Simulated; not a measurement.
# Sr2F2Cl2, a composed functional: a self-consistent calculation at fixed positions

Program: an electronic-structure code (development build), plane waves with its own PAW datasets. The cell matches entry 9013892 of the Crystallography Open Database, at 1.033 times its volume per atom.

## Input

Lengths are in Å, energies in eV and positions fractional. Keys for the starting density, mixing and convergence are left out.

```yaml
crystal:
  lattice:
    - [4.170773, 0.0, 0.0]
    - [0.0, 4.170773, 0.0]
    - [0.0, 0.0, 7.033574]
  atoms:
    - { symbol: Sr, position: [0.25, 0.25, 0.2015] }
    - { symbol: Sr, position: [0.75, 0.75, 0.7985] }
    - { symbol: F, position: [0.75, 0.25, 0.0] }
    - { symbol: F, position: [0.25, 0.75, 0.0] }
    - { symbol: Cl, position: [0.25, 0.25, 0.6429] }
    - { symbol: Cl, position: [0.75, 0.75, 0.3571] }
kpoints:
  mp_grid: { grid: [3, 3, 2], shift: [0, 0, 0] }
magnetization:
  spin_polarized: false
scf:
  occupations: { method: gaussian, width: 0.0665 }
hamiltonian:
  pseudopotentials: { kind: paw }
  xc:
    exchange: pbe
    correlation: pbe
    exx: { coeff: 0.347, omega: 0.133 }
basis:
  ecutwfc: 420
```

## Result

The hybrid ran on the mesh above. Its free energy and density were then corrected to a 4×4×3 mesh, by adding the change that a PBE run showed between the two meshes.

- Free energy: -10887.3941 eV per cell, -1814.5657 eV per atom (its zero depends on the PAW datasets)
- Valence electrons: 48
- k-points at the start of the run: 6
- Spin: not polarised

Electrons near each atom are the smooth valence density's integral over a sphere (radii in Å: Sr 1.40, F 0.96, Cl 1.28). The spheres may overlap, only waves up to 11 Å⁻¹ are summed, and the values aren't ionic charges.

| Atom | Electrons |
|---|---|
| Sr 1 | 7.96 |
| Sr 2 | 7.96 |
| F 3 | 6.77 |
| F 4 | 6.77 |
| Cl 5 | 6.28 |
| Cl 6 | 6.28 |

Long-wave Fourier components of the smooth valence density, as its integral over the cell times exp(-iG·r), in electrons:

| h k l | d, Å | Re | Im |
|---|---|---|---|
| 0 0 1 | 7.034 | 10.7 | 0.00 |
| 0 1 1 | 3.587 | -3.68 | 0.00 |
| 0 1 -1 | 3.587 | 3.68 | 0.00 |
| 1 0 1 | 3.587 | -3.68 | 0.00 |
| 1 0 -1 | 3.587 | 3.68 | 0.00 |
| 0 0 2 | 3.517 | 1.12 | 0.00 |
| 1 1 0 | 2.949 | -5.00 | 0.00 |
| 1 -1 0 | 2.949 | 5.00 | 0.00 |
| 1 1 1 | 2.720 | 11.9 | 0.00 |
| 1 1 -1 | 2.720 | 11.9 | 0.00 |
| 1 -1 1 | 2.720 | -11.9 | 0.00 |
| 1 -1 -1 | 2.720 | -11.9 | 0.00 |
| 0 1 2 | 2.689 | -10.4 | 0.00 |
| 0 1 -2 | 2.689 | 10.4 | 0.00 |

This state isn't known to be the ground state.
